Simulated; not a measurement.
# NaSn3GdPb3, LDA +U: a self-consistent calculation at fixed positions

Program: an electronic-structure code (development build), plane waves with its own PAW datasets. The cell is a stack of two films. It was generated, and needn't be a real material.

## Input

Lengths are in Å, energies in eV and positions fractional. Keys for the starting density, mixing and convergence are left out.

```yaml
crystal:
  lattice:
    - [4.691191, -0.052038, -0.045938]
    - [0.052038, -4.759402, 0.099564]
    - [-0.094681, -0.205207, 9.762787]
  atoms:
    - { symbol: Na, position: [0.612545, 0.545171, 0.336008] }
    - { symbol: Sn, position: [0.105427, 0.588502, 0.121583] }
    - { symbol: Sn, position: [0.612558, 0.090592, 0.132114] }
    - { symbol: Sn, position: [0.122619, 0.166929, 0.354549] }
    - { symbol: Gd, position: [0.80579, 0.155978, 0.855171] }
    - { symbol: Pb, position: [0.235668, 0.702939, 0.830712] }
    - { symbol: Pb, position: [0.807731, 0.733464, 0.59314] }
    - { symbol: Pb, position: [0.293489, 0.178665, 0.581665] }
  symmetry: { detect: false, time_reversal: true }
kpoints:
  mp_grid: { grid: [4, 4, 2], shift: [0.0, 0.5, 0.5] }
magnetization:
  spin_polarized: true
scf:
  occupations: { method: methfessel_paxton, width: 0.0164 }
  lower_state_search: "off"
hamiltonian:
  pseudopotentials: { kind: paw }
  xc: lda
  hubbard:
    projectors: all-electron-ortho-atomic
    sites: [{ species: Gd, l: f, u: 3.57, j: 0.51 }]
basis:
  ecutwfc: 420
```

## Result

- Free energy: -63037.6055 eV per cell, -7879.7007 eV per atom (its zero depends on the PAW datasets)
- Energy extrapolated to zero smearing: -63037.6056 eV per cell
- Valence electrons: 111
- k-points at the start of the run: 16
- Spin: collinear
- Total spin moment of the cell: about 7.2 μB

Electrons near each atom are the smooth valence density's integral over a sphere (radii in Å: Na 1.40, Sn 1.40, Gd 1.40, Pb 1.40). The spheres may overlap, only waves up to 11 Å⁻¹ are summed, and the values aren't ionic charges. The spin moments are the program's own, from other spheres that don't overlap.

| Atom | Electrons | Spin moment, μB |
|---|---|---|
| Na 1 | 8.46 | 0.00 |
| Sn 2 | 12.22 | 0.00 |
| Sn 3 | 12.27 | 0.01 |
| Sn 4 | 12.52 | 0.00 |
| Gd 5 | 15.72 | 7.05 |
| Pb 6 | 12.18 | -0.01 |
| Pb 7 | 12.10 | 0.00 |
| Pb 8 | 12.33 | 0.00 |

Eigenvalues of the Hubbard occupation matrices (spin up; spin down):

- Gd 5 4f: 1.00 1.00 1.00 1.00 1.00 1.00 1.00; 0.00 0.01 0.01 0.01 0.01 0.01 0.02

Long-wave Fourier components of the smooth valence density, as its integral over the cell times exp(-iG·r), in electrons:

| h k l | d, Å | Re | Im |
|---|---|---|---|
| 0 0 1 | 9.755 | 0.35 | 1.70 |
| 0 0 2 | 4.877 | -6.38 | -0.84 |
| 0 1 0 | 4.755 | 6.18 | -7.89 |
| 1 0 0 | 4.690 | 8.84 | -0.01 |
| 0 1 1 | 4.348 | -6.27 | 8.67 |
| 1 0 -1 | 4.260 | 4.00 | 1.08 |
| 0 1 -1 | 4.205 | 6.69 | -4.43 |
| 1 0 1 | 4.194 | -0.90 | 9.26 |
| 0 1 2 | 3.479 | 11.7 | -0.59 |
| 1 0 -2 | 3.415 | 0.84 | -5.56 |
| 1 1 0 | 3.377 | -1.64 | 9.09 |
| 1 0 2 | 3.347 | -0.19 | 4.33 |
| 0 1 -2 | 3.335 | -6.87 | -1.18 |
| 1 -1 0 | 3.302 | -3.82 | 3.32 |

This state isn't known to be the ground state.
